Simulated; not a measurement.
# Cu2C2O6, LDA with on-site exact exchange: a self-consistent calculation at fixed positions

Program: an electronic-structure code (development build), plane waves with its own PAW datasets. The cell is a known structure type with other elements put in, at an estimated volume. It was generated, and needn't be a real material.

## Input

Lengths are in Å, energies in eV and positions fractional. Keys for the starting density, mixing and convergence are left out.

```yaml
crystal:
  lattice:
    - [4.66459966, 0.0, 0.0]
    - [-2.33229933, 4.03966202, 0.0]
    - [-2.33229933, 1.34655036, 4.96801006]
  atoms:
    - { symbol: Cu, position: [0.0, 0.0, 0.0], spin: 1.0 }
    - { symbol: Cu, position: [0.5, 0.5, 0.5], spin: -1.0 }
    - { symbol: C, position: [0.25, 0.75, 0.75] }
    - { symbol: C, position: [0.75, 0.25, 0.25] }
    - { symbol: O, position: [0.9701, 0.4701, 0.75] }
    - { symbol: O, position: [0.5299, 0.75, 0.75] }
    - { symbol: O, position: [0.25, 0.0299, 0.75] }
    - { symbol: O, position: [0.0299, 0.5299, 0.25] }
    - { symbol: O, position: [0.4701, 0.25, 0.25] }
    - { symbol: O, position: [0.75, 0.9701, 0.25] }
kpoints:
  mp_grid: { grid: [5, 5, 4], shift: [0.5, 0.5, 0.0] }
magnetization:
  spin_polarized: true
scf:
  occupations: { method: fermi_dirac, width: 0.0408 }
hamiltonian:
  pseudopotentials: { kind: paw }
  xc: lda
  hubbard:
    projectors: all-electron-ortho-atomic
    sites: [{ species: Cu, l: d, exx: { coeff: 0.33 } }]
basis:
  ecutwfc: 420
```

## Result

- Free energy: -16901.7076 eV per cell, -1690.1708 eV per atom (its zero depends on the PAW datasets)
- Energy extrapolated to zero smearing: -16901.7076 eV per cell
- Valence electrons: 82
- k-points at the start of the run: 51
- Spin: collinear
- Total spin moment of the cell: about 0.0 μB

Electrons near each atom are the smooth valence density's integral over a sphere (radii in Å: Cu 1.40, C 1.06, O 0.95). The spheres may overlap, only waves up to 11 Å⁻¹ are summed, and the values aren't ionic charges. The spin moments are the program's own, from other spheres that don't overlap.

| Atom | Electrons | Spin moment, μB |
|---|---|---|
| Cu 1 | 18.46 | 0.86 |
| Cu 2 | 18.46 | -0.86 |
| C 3 | 5.69 | 0.00 |
| C 4 | 5.69 | 0.00 |
| O 5 | 5.92 | 0.00 |
| O 6 | 5.92 | -0.02 |
| O 7 | 5.92 | 0.02 |
| O 8 | 5.92 | 0.00 |
| O 9 | 5.92 | -0.02 |
| O 10 | 5.92 | 0.02 |

Long-wave Fourier components of the smooth valence density, as the integral over the cell of the density times exp(-iG·r), in electrons:

| h k l | d, Å | Re | Im |
|---|---|---|---|
| 1 0 0 | 3.899 | -0.02 | 0.00 |
| 0 1 0 | 3.899 | 0.02 | 0.00 |
| 1 0 -1 | 3.551 | 19.9 | 0.00 |
| 0 1 1 | 3.551 | 19.9 | 0.00 |
| 1 -1 0 | 3.551 | 19.9 | 0.00 |
| 1 0 1 | 2.739 | 36.2 | 0.00 |
| 0 1 -1 | 2.739 | 36.2 | 0.00 |
| 1 -1 -2 | 2.739 | 36.2 | 0.00 |
| 0 0 2 | 2.484 | -0.14 | 0.00 |
| 0 1 2 | 2.398 | -0.10 | 0.00 |
| 1 0 -2 | 2.398 | 0.10 | 0.00 |
| 1 1 0 | 2.332 | 18.4 | 0.00 |
| 2 -1 -1 | 2.332 | 18.6 | 0.00 |
| 1 -2 -1 | 2.332 | 18.6 | 0.00 |

This state isn't known to be the ground state.
